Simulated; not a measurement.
# CuZn15S16, PBE +U: a self-consistent calculation at fixed positions

Program: an electronic-structure code (development build), plane waves with its own PAW datasets. The cell is a crystal's, with a point defect. It was generated, and needn't be a real material.

## Input

Lengths are in Å, energies in eV and positions fractional. Keys for the starting density, mixing and convergence are left out.

```yaml
crystal:
  lattice:
    - [-5.41789117, 5.41789117, 5.41789117]
    - [5.41789117, -5.41789117, 5.41789117]
    - [5.41789117, 5.41789117, -5.41789117]
  atoms:
    - { symbol: Cu, position: [0.0, 0.0, 0.0], spin: 1.0 }
    - { symbol: Zn, position: [0.0, 0.25, 0.75] }
    - { symbol: Zn, position: [0.0, 0.5, 0.5] }
    - { symbol: Zn, position: [0.0, 0.75, 0.25] }
    - { symbol: Zn, position: [0.25, 0.0, 0.75] }
    - { symbol: Zn, position: [0.25, 0.25, 0.5] }
    - { symbol: Zn, position: [0.25, 0.5, 0.25] }
    - { symbol: Zn, position: [0.25, 0.75, 0.0] }
    - { symbol: Zn, position: [0.5, 0.0, 0.5] }
    - { symbol: Zn, position: [0.5, 0.25, 0.25] }
    - { symbol: Zn, position: [0.5, 0.5, 0.0] }
    - { symbol: Zn, position: [0.5, 0.75, 0.75] }
    - { symbol: Zn, position: [0.75, 0.0, 0.25] }
    - { symbol: Zn, position: [0.75, 0.25, 0.0] }
    - { symbol: Zn, position: [0.75, 0.5, 0.75] }
    - { symbol: Zn, position: [0.75, 0.75, 0.5] }
    - { symbol: S, position: [0.247741198, 0.247741198, 0.247741198] }
    - { symbol: S, position: [0.25, 0.5, 0.0] }
    - { symbol: S, position: [0.25, 0.75, 0.75] }
    - { symbol: S, position: [0.25, 0.0, 0.5] }
    - { symbol: S, position: [0.5, 0.25, 0.0] }
    - { symbol: S, position: [0.5, 0.5, 0.75] }
    - { symbol: S, position: [0.5, 0.75, 0.5] }
    - { symbol: S, position: [0.5, 0.0, 0.25] }
    - { symbol: S, position: [0.75, 0.25, 0.75] }
    - { symbol: S, position: [0.75, 0.5, 0.5] }
    - { symbol: S, position: [0.75, 0.75, 0.25] }
    - { symbol: S, position: [0.752258802, 0.0, 0.0] }
    - { symbol: S, position: [0.0, 0.25, 0.5] }
    - { symbol: S, position: [0.0, 0.5, 0.25] }
    - { symbol: S, position: [0.0, 0.752258802, 0.0] }
    - { symbol: S, position: [0.0, 0.0, 0.752258802] }
kpoints:
  mp_grid: { grid: [3, 3, 3], shift: [0.5, 0.5, 0.5] }
magnetization:
  spin_polarized: true
scf:
  occupations: { method: fermi_dirac }
hamiltonian:
  pseudopotentials: { kind: paw }
  xc: pbe
  hubbard:
    projectors: all-electron-ortho-atomic
    sites: [{ species: Cu, l: d, u_eff: 2.5 }]
basis:
  ecutwfc: 420
```

## Result

- Free energy: -70867.8213 eV per cell, -2214.6194 eV per atom (its zero depends on the PAW datasets)
- Energy extrapolated to zero smearing: -70867.7122 eV per cell
- Valence electrons: 295
- k-points at the start of the run: 4
- Spin: collinear, with every site's spin moment under 0.01 μB

Electrons near each atom are the smooth valence density's integral over a sphere (radii in Å: Cu 1.40, Zn 1.40, S 1.32). The spheres may overlap, only waves up to 11 Å⁻¹ are summed, and the values aren't ionic charges.

| Atom | Electrons |
|---|---|
| Cu 1 | 18.67 |
| Zn 2 | 11.43 |
| Zn 3 | 11.44 |
| Zn 4 | 11.43 |
| Zn 5 | 11.43 |
| Zn 6 | 11.43 |
| Zn 7 | 11.43 |
| Zn 8 | 11.43 |
| Zn 9 | 11.44 |
| Zn 10 | 11.43 |
| Zn 11 | 11.44 |
| Zn 12 | 11.43 |
| Zn 13 | 11.43 |
| Zn 14 | 11.43 |
| Zn 15 | 11.43 |
| Zn 16 | 11.43 |
| S 17 | 5.42 |
| S 18 | 5.44 |
| S 19 | 5.44 |
| S 20 | 5.44 |
| S 21 | 5.44 |
| S 22 | 5.44 |
| S 23 | 5.44 |
| S 24 | 5.44 |
| S 25 | 5.44 |
| S 26 | 5.44 |
| S 27 | 5.44 |
| S 28 | 5.42 |
| S 29 | 5.44 |
| S 30 | 5.44 |
| S 31 | 5.42 |
| S 32 | 5.42 |

Eigenvalues of the Hubbard occupation matrices (spin up; spin down):

- Cu 1 3d: 0.96 0.96 0.96 0.99 0.99; 0.96 0.96 0.96 0.99 0.99

Long-wave Fourier components of the smooth valence density, as its integral over the cell times exp(-iG·r), in electrons:

| h k l | d, Å | Re | Im |
|---|---|---|---|
| 0 0 1 | 7.662 | 7.12 | 0.00 |
| 0 1 0 | 7.662 | 7.12 | 0.00 |
| 0 1 -1 | 7.662 | 7.12 | 0.00 |
| 1 0 0 | 7.662 | 7.12 | 0.00 |
| 1 0 -1 | 7.662 | 7.12 | 0.00 |
| 1 -1 0 | 7.662 | 7.12 | 0.00 |
| 1 1 -1 | 5.418 | 7.08 | 0.00 |
| 1 -1 1 | 5.418 | 7.08 | 0.00 |
| 1 -1 -1 | 5.418 | 7.08 | 0.00 |
| 0 1 1 | 4.424 | 6.81 | -0.10 |
| 0 1 -2 | 4.424 | 6.81 | -0.10 |
| 1 0 1 | 4.424 | 6.81 | -0.10 |
| 1 0 -2 | 4.424 | 6.81 | -0.10 |
| 1 -2 0 | 4.424 | 6.81 | -0.10 |

This state isn't known to be the ground state.
